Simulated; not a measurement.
# Pd4Ce3Ge4, PBE: a self-consistent calculation at fixed positions

Program: an electronic-structure code (development build), plane waves with its own PAW datasets. The cell is a known structure type with other elements put in, then strained and with its atoms displaced. It was generated, and needn't be a real material.

## Input

Lengths are in Å, energies in eV and positions fractional. Keys for the starting density, mixing and convergence are left out.

```yaml
crystal:
  lattice:
    - [-0.002924, -0.017744, 4.254779]
    - [7.107958, -3.511534, 2.13723]
    - [7.170995, 3.632499, -2.146993]
  atoms:
    - { symbol: Pd, position: [0.68967, 0.994295, 0.364883] }
    - { symbol: Pd, position: [0.293053, 0.039326, 0.626227] }
    - { symbol: Pd, position: [0.301214, 0.361281, 0.98676] }
    - { symbol: Pd, position: [0.708842, 0.619286, 0.029198] }
    - { symbol: Ce, position: [0.483909, 0.380952, 0.378511] }
    - { symbol: Ce, position: [0.513562, 0.630122, 0.625678] }
    - { symbol: Ce, position: [0.953321, 0.013424, 0.98407] }
    - { symbol: Ge, position: [0.179411, 0.320232, 0.677761] }
    - { symbol: Ge, position: [0.793206, 0.701031, 0.312843] }
    - { symbol: Ge, position: [0.996777, 0.217762, 0.219138] }
    - { symbol: Ge, position: [0.010978, 0.776389, 0.778369] }
kpoints:
  mp_grid: { grid: [5, 3, 3], shift: [0.5, 0.5, 0.0] }
magnetization:
  spin_polarized: false
scf:
  occupations: { method: fermi_dirac }
  lower_state_search: "off"
hamiltonian:
  pseudopotentials: { kind: paw }
  xc: pbe
basis:
  ecutwfc: 420
```

## Result

- Free energy: -64807.2751 eV per cell, -5891.5705 eV per atom (its zero depends on the PAW datasets)
- Energy extrapolated to zero smearing: -64806.9744 eV per cell
- Valence electrons: 164
- k-points at the start of the run: 23
- Spin: not polarised

Electrons near each atom are the smooth valence density's integral over a sphere (radii in Å: Pd 1.40, Ce 1.40, Ge 1.40). The spheres may overlap, only waves up to 11 Å⁻¹ are summed, and the values aren't ionic charges.

| Atom | Electrons |
|---|---|
| Pd 1 | 17.45 |
| Pd 2 | 17.38 |
| Pd 3 | 17.40 |
| Pd 4 | 17.34 |
| Ce 5 | 9.41 |
| Ce 6 | 9.39 |
| Ce 7 | 9.33 |
| Ge 8 | 13.20 |
| Ge 9 | 13.10 |
| Ge 10 | 13.18 |
| Ge 11 | 13.06 |

Long-wave Fourier components of the smooth valence density, as the integral over the cell of the density times exp(-iG·r), in electrons:

| h k l | d, Å | Re | Im |
|---|---|---|---|
| 0 1 1 | 7.139 | -26.4 | -0.19 |
| 0 0 1 | 6.419 | 0.12 | -1.37 |
| 0 1 0 | 6.333 | 0.98 | -4.37 |
| 1 0 -1 | 4.079 | -26.8 | -0.39 |
| 1 1 0 | 4.076 | -28.5 | 0.98 |
| 0 1 2 | 3.989 | -25.0 | 0.69 |
| 0 2 1 | 3.927 | -20.1 | 0.89 |
| 1 1 -1 | 3.666 | 5.22 | 0.38 |
| 1 0 0 | 3.640 | 6.46 | 1.57 |
| 0 2 2 | 3.569 | 13.6 | 1.78 |
| 0 1 -1 | 3.563 | -16.6 | 0.77 |
| 1 0 -2 | 3.274 | 5.34 | 0.54 |
| 1 1 1 | 3.252 | 3.94 | 1.65 |
| 1 2 0 | 3.248 | 5.21 | 4.40 |

This state isn't known to be the ground state. Spin polarisation was switched off, and a magnetic state may lie much lower.
